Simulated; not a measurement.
# Eu2O2I2, r2SCAN: a self-consistent calculation at fixed positions

Program: an electronic-structure code (development build), plane waves with its own PAW datasets. The cell matches entry 1534199 of the Crystallography Open Database, at 1.010 times its volume per atom.

## Input

Lengths are in Å, energies in eV and positions fractional. Keys for the starting density, mixing and convergence are left out.

```yaml
crystal:
  lattice:
    - [4.00593214, 0.0, 0.0]
    - [0.0, 4.00593214, 0.0]
    - [0.0, 0.0, 9.21575072]
  atoms:
    - { symbol: Eu, position: [0.0, 0.5, 0.12] }
    - { symbol: Eu, position: [0.5, 0.0, 0.88] }
    - { symbol: O, position: [0.0, 0.0, 0.0] }
    - { symbol: O, position: [0.5, 0.5, 0.0] }
    - { symbol: I, position: [0.0, 0.5, 0.675] }
    - { symbol: I, position: [0.5, 0.0, 0.325] }
kpoints:
  mp_grid: { grid: [5, 5, 2], shift: [0.5, 0.5, 0.0] }
magnetization:
  spin_polarized: false
scf:
  occupations: { method: fermi_dirac }
  lower_state_search: standard
hamiltonian:
  pseudopotentials: { kind: paw }
  xc: r2scan
basis:
  ecutwfc: 500
```

## Result

- Free energy: -33750.6685 eV per cell, -5625.1114 eV per atom (its zero depends on the PAW datasets)
- Energy extrapolated to zero smearing: -33750.6642 eV per cell
- Valence electrons: 80
- k-points at the start of the run: 26 (the crystal's symmetry wasn't imposed)
- Spin: not polarised

Electrons near each atom are the smooth valence density's integral over a sphere (radii in Å: Eu 1.40, O 0.95, I 1.40). The spheres may overlap, only waves up to 11 Å⁻¹ are summed, and the values aren't ionic charges.

| Atom | Electrons |
|---|---|
| Eu 1 | 14.74 |
| Eu 2 | 14.74 |
| O 3 | 5.76 |
| O 4 | 5.76 |
| I 5 | 15.14 |
| I 6 | 15.14 |

Long-wave Fourier components of the smooth valence density, as its integral over the cell times exp(-iG·r), in electrons:

| h k l | d, Å | Re | Im |
|---|---|---|---|
| 0 0 1 | 9.216 | 20.1 | 0.00 |
| 0 0 2 | 4.608 | -3.17 | 0.00 |
| 0 1 1 | 3.674 | 0.00 | -5.87 |
| 0 1 -1 | 3.674 | 0.00 | 5.87 |
| 1 0 1 | 3.674 | 0.00 | 5.87 |
| 1 0 -1 | 3.674 | 0.00 | -5.87 |
| 0 0 3 | 3.072 | 17.1 | 0.00 |
| 0 1 2 | 3.023 | 0.01 | 35.7 |
| 0 1 -2 | 3.023 | -0.01 | -35.7 |
| 1 0 2 | 3.023 | 0.00 | -35.7 |
| 1 0 -2 | 3.023 | 0.00 | 35.7 |
| 1 1 0 | 2.833 | -28.4 | 0.00 |
| 1 -1 0 | 2.833 | -28.4 | 0.00 |
| 1 1 1 | 2.708 | 4.19 | 0.01 |

This state isn't known to be the ground state.
